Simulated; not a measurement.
# N4Fe4, a composed functional +U: a self-consistent calculation at fixed positions

Program: an electronic-structure code (development build), plane waves with its own PAW datasets. The cell is strained, with displaced atoms. It was generated, and needn't be a real material.

## Input

Lengths are in Å, energies in eV and positions fractional. Keys for the starting density, mixing and convergence are left out.

```yaml
crystal:
  lattice:
    - [4.250679, 2.407043, -0.003539]
    - [-1.422335, 2.416468, 0.013946]
    - [1.400131, 2.429513, 4.526597]
  atoms:
    - { symbol: "N", position: [0.065223, 0.387101, 0.248835] }
    - { symbol: "N", position: [0.529351, 0.833582, 0.264211] }
    - { symbol: "N", position: [0.424393, 0.129986, 0.755121] }
    - { symbol: "N", position: [0.960192, 0.644463, 0.754937] }
    - { symbol: Fe, position: [0.980482, 0.990669, 0.019598] }
    - { symbol: Fe, position: [0.507848, 0.552366, 0.996144] }
    - { symbol: Fe, position: [0.243721, 0.254524, 0.50593] }
    - { symbol: Fe, position: [0.752754, 0.741207, 0.499134] }
kpoints:
  mp_grid: { grid: [4, 7, 4], shift: [0.0, 0.5, 0.5] }
magnetization:
  spin_polarized: false
scf:
  occupations: { method: fermi_dirac }
  lower_state_search: "off"
hamiltonian:
  pseudopotentials: { kind: paw }
  xc: { exchange: r2scan, correlation: pbe }
  hubbard:
    projectors: all-electron-ortho-atomic
    sites: [{ species: Fe, l: d, u: 5.15, j: 0.72 }]
basis:
  ecutwfc: 500
```

## Result

- Free energy: -19465.2910 eV per cell, -2433.1614 eV per atom (its zero depends on the PAW datasets)
- Energy extrapolated to zero smearing: -19465.2094 eV per cell
- Valence electrons: 84
- k-points at the start of the run: 56
- Spin: not polarised

Electrons near each atom are the smooth valence density's integral over a sphere (radii in Å: N 1.02, Fe 1.40). The spheres may overlap, only waves up to 11 Å⁻¹ are summed, and the values aren't ionic charges.

| Atom | Electrons |
|---|---|
| N 1 | 5.17 |
| N 2 | 5.21 |
| N 3 | 5.13 |
| N 4 | 5.17 |
| Fe 5 | 17.20 |
| Fe 6 | 17.14 |
| Fe 7 | 17.51 |
| Fe 8 | 16.90 |

Eigenvalues of the Hubbard occupation matrices (for one spin):

- Fe 5 3d: 0.31 0.33 0.68 0.97 0.98
- Fe 6 3d: 0.29 0.34 0.70 0.97 0.97
- Fe 7 3d: 0.31 0.37 0.63 0.96 0.97
- Fe 8 3d: 0.29 0.31 0.72 0.98 0.98

Long-wave Fourier components of the smooth valence density, as the integral over the cell of the density times exp(-iG·r), in electrons:

| h k l | d, Å | Re | Im |
|---|---|---|---|
| 0 0 1 | 4.521 | -0.17 | -0.89 |
| 1 0 0 | 4.300 | 0.74 | 0.53 |
| 1 0 1 | 4.295 | 0.19 | 0.79 |
| 0 1 1 | 2.685 | 2.15 | 3.27 |
| 0 1 0 | 2.670 | -0.92 | 4.94 |
| 1 0 -1 | 2.567 | -1.00 | 2.77 |
| 1 0 2 | 2.563 | -0.56 | -0.59 |
| 1 -1 0 | 2.449 | 35.5 | 3.27 |
| 2 0 1 | 2.442 | 33.0 | 0.35 |
| 1 1 1 | 2.414 | 33.4 | -2.78 |
| 0 0 2 | 2.261 | 27.1 | -1.69 |
| 1 -1 -1 | 2.162 | -9.14 | 3.23 |
| 2 0 0 | 2.150 | 6.88 | 1.39 |
| 2 0 2 | 2.147 | -7.16 | -0.19 |

This state isn't known to be the ground state. Spin polarisation was switched off, and a magnetic state may lie much lower.
